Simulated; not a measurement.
# Bi2O4ClErPt5AsMn, a composed functional: a self-consistent calculation at fixed positions

Program: an electronic-structure code (development build), plane waves with its own PAW datasets. The cell is a stack of two films. It was generated, and needn't be a real material.

## Input

Lengths are in Å, energies in eV and positions fractional. Keys for the starting density, mixing and convergence are left out.

```yaml
crystal:
  lattice:
    - [3.960973, 0.006426, 0.015143]
    - [0.013174, 8.03054, -0.050624]
    - [0.033733, -0.055003, 8.797158]
  atoms:
    - { symbol: Bi, position: [0.678652, 0.536296, 0.122158] }
    - { symbol: Bi, position: [0.693773, 0.092888, 0.123574] }
    - { symbol: O, position: [0.186579, 0.658826, 0.11481] }
    - { symbol: O, position: [0.693279, 0.665731, 0.367119] }
    - { symbol: O, position: [0.16352, 0.971395, 0.125086] }
    - { symbol: O, position: [0.692383, 0.975787, 0.372307] }
    - { symbol: Cl, position: [0.172357, 0.301102, 0.363151] }
    - { symbol: Er, position: [0.194914, 0.822465, 0.364378] }
    - { symbol: Pt, position: [0.286379, 0.286243, 0.651571] }
    - { symbol: Pt, position: [0.801192, 0.291984, 0.85147] }
    - { symbol: Pt, position: [0.30535, 0.730879, 0.646955] }
    - { symbol: Pt, position: [0.759417, 0.73309, 0.856011] }
    - { symbol: Pt, position: [0.308923, 0.014042, 0.86039] }
    - { symbol: As, position: [0.316994, 0.508422, 0.853607] }
    - { symbol: Mn, position: [0.797625, 0.013903, 0.653473] }
kpoints:
  mp_grid: { grid: [5, 3, 2], shift: [0.5, 0.0, 0.5] }
magnetization:
  spin_polarized: false
scf:
  occupations: { method: gaussian, width: 0.0752 }
  lower_state_search: standard
hamiltonian:
  pseudopotentials: { kind: paw }
  xc: { exchange: r2scan, correlation: pbesol }
basis:
  ecutwfc: 500
```

## Result

- Free energy: -111850.1936 eV per cell, -7456.6796 eV per atom (its zero depends on the PAW datasets)
- Energy extrapolated to zero smearing: -111850.1672 eV per cell
- Valence electrons: 203
- k-points at the start of the run: 15
- Spin: not polarised

Electrons near each atom are the smooth valence density's integral over a sphere (radii in Å: Bi 1.40, O 0.95, Cl 1.28, Er 1.40, Pt 1.40, As 1.40, Mn 1.40). The spheres may overlap, only waves up to 11 Å⁻¹ are summed, and the values aren't ionic charges.

| Atom | Electrons |
|---|---|
| Bi 1 | 12.73 |
| Bi 2 | 12.70 |
| O 3 | 5.65 |
| O 4 | 5.57 |
| O 5 | 5.68 |
| O 6 | 5.60 |
| Cl 7 | 6.18 |
| Er 8 | 19.95 |
| Pt 9 | 16.90 |
| Pt 10 | 17.03 |
| Pt 11 | 16.95 |
| Pt 12 | 16.96 |
| Pt 13 | 16.86 |
| As 14 | 14.26 |
| Mn 15 | 13.98 |

Long-wave Fourier components of the smooth valence density, as its integral over the cell times exp(-iG·r), in electrons:

| h k l | d, Å | Re | Im |
|---|---|---|---|
| 0 0 1 | 8.796 | 13.9 | 34.0 |
| 0 1 0 | 8.030 | 15.2 | 18.6 |
| 0 1 -1 | 5.968 | -27.3 | -5.77 |
| 0 1 1 | 5.894 | 3.54 | -13.9 |
| 0 0 2 | 4.398 | -28.6 | 15.8 |
| 0 2 0 | 4.015 | -9.45 | -2.33 |
| 1 0 0 | 3.961 | -7.51 | -12.3 |
| 0 1 -2 | 3.878 | 11.9 | 2.54 |
| 0 1 2 | 3.837 | -16.0 | -1.67 |
| 0 2 -1 | 3.670 | 27.8 | -8.04 |
| 0 2 1 | 3.635 | 23.5 | -31.4 |
| 1 0 1 | 3.622 | 1.43 | 13.5 |
| 1 0 -1 | 3.601 | -11.4 | 28.5 |
| 1 1 0 | 3.557 | 18.9 | 2.59 |

This state isn't known to be the ground state.
